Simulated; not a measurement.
# In3Rh3Dy3, PBE: a self-consistent calculation at fixed positions

Program: an electronic-structure code (development build), plane waves with its own PAW datasets. The cell is strained, with displaced atoms. It was generated, and needn't be a real material.

## Input

Lengths are in Å, energies in eV and positions fractional. Keys for the starting density, mixing and convergence are left out.

```yaml
crystal:
  lattice:
    - [7.603461, 0.007632, -0.009325]
    - [-3.795121, 6.576377, 0.008005]
    - [-0.004845, 0.002005, 3.946663]
  atoms:
    - { symbol: In, position: [0.251802, 0.009897, 0.002822] }
    - { symbol: In, position: [0.755166, 0.756074, 0.995319] }
    - { symbol: In, position: [0.013414, 0.247905, 0.004633] }
    - { symbol: Rh, position: [0.000934, 0.002007, 0.506324] }
    - { symbol: Rh, position: [0.333742, 0.663501, 0.995565] }
    - { symbol: Rh, position: [0.671473, 0.33673, 0.008911] }
    - { symbol: Dy, position: [0.586994, 0.00213, 0.508125] }
    - { symbol: Dy, position: [0.408309, 0.411771, 0.499701] }
    - { symbol: Dy, position: [0.004739, 0.577186, 0.509112] }
kpoints:
  mp_grid: { grid: [3, 3, 5], shift: [0.5, 0.5, 0.5] }
magnetization:
  spin_polarized: false
scf:
  occupations: { method: fermi_dirac }
  lower_state_search: "off"
hamiltonian:
  pseudopotentials: { kind: paw }
  xc: pbe
basis:
  ecutwfc: 420
```

## Result

- Free energy: -67813.6111 eV per cell, -7534.8457 eV per atom (its zero depends on the PAW datasets)
- Energy extrapolated to zero smearing: -67812.4266 eV per cell
- Valence electrons: 150
- k-points at the start of the run: 23
- Spin: not polarised

Electrons near each atom are the smooth valence density's integral over a sphere (radii in Å: In 1.40, Rh 1.40, Dy 1.40). The spheres may overlap, only waves up to 11 Å⁻¹ are summed, and the values aren't ionic charges.

| Atom | Electrons |
|---|---|
| In 1 | 11.58 |
| In 2 | 11.56 |
| In 3 | 11.62 |
| Rh 4 | 16.37 |
| Rh 5 | 16.21 |
| Rh 6 | 16.19 |
| Dy 7 | 17.87 |
| Dy 8 | 17.90 |
| Dy 9 | 17.88 |

Long-wave Fourier components of the smooth valence density, as its integral over the cell times exp(-iG·r), in electrons:

| h k l | d, Å | Re | Im |
|---|---|---|---|
| 1 0 0 | 6.589 | -0.38 | -1.79 |
| 0 1 0 | 6.580 | -1.69 | -2.22 |
| 1 -1 0 | 6.578 | -0.26 | 1.98 |
| 0 0 1 | 3.947 | -4.00 | 1.59 |
| 1 1 0 | 3.803 | 8.83 | 10.1 |
| 2 -1 0 | 3.802 | 12.4 | -10.4 |
| 1 -2 0 | 3.796 | 13.8 | 9.34 |
| 1 0 -1 | 3.388 | -5.47 | -0.30 |
| 1 -1 -1 | 3.388 | -2.77 | -0.64 |
| 0 1 1 | 3.386 | -6.95 | 1.20 |
| 1 0 1 | 3.383 | -5.25 | 0.89 |
| 0 1 -1 | 3.383 | -3.52 | 0.14 |
| 1 -1 1 | 3.380 | -4.33 | -1.58 |
| 2 0 0 | 3.295 | 16.3 | -0.85 |

This state isn't known to be the ground state.
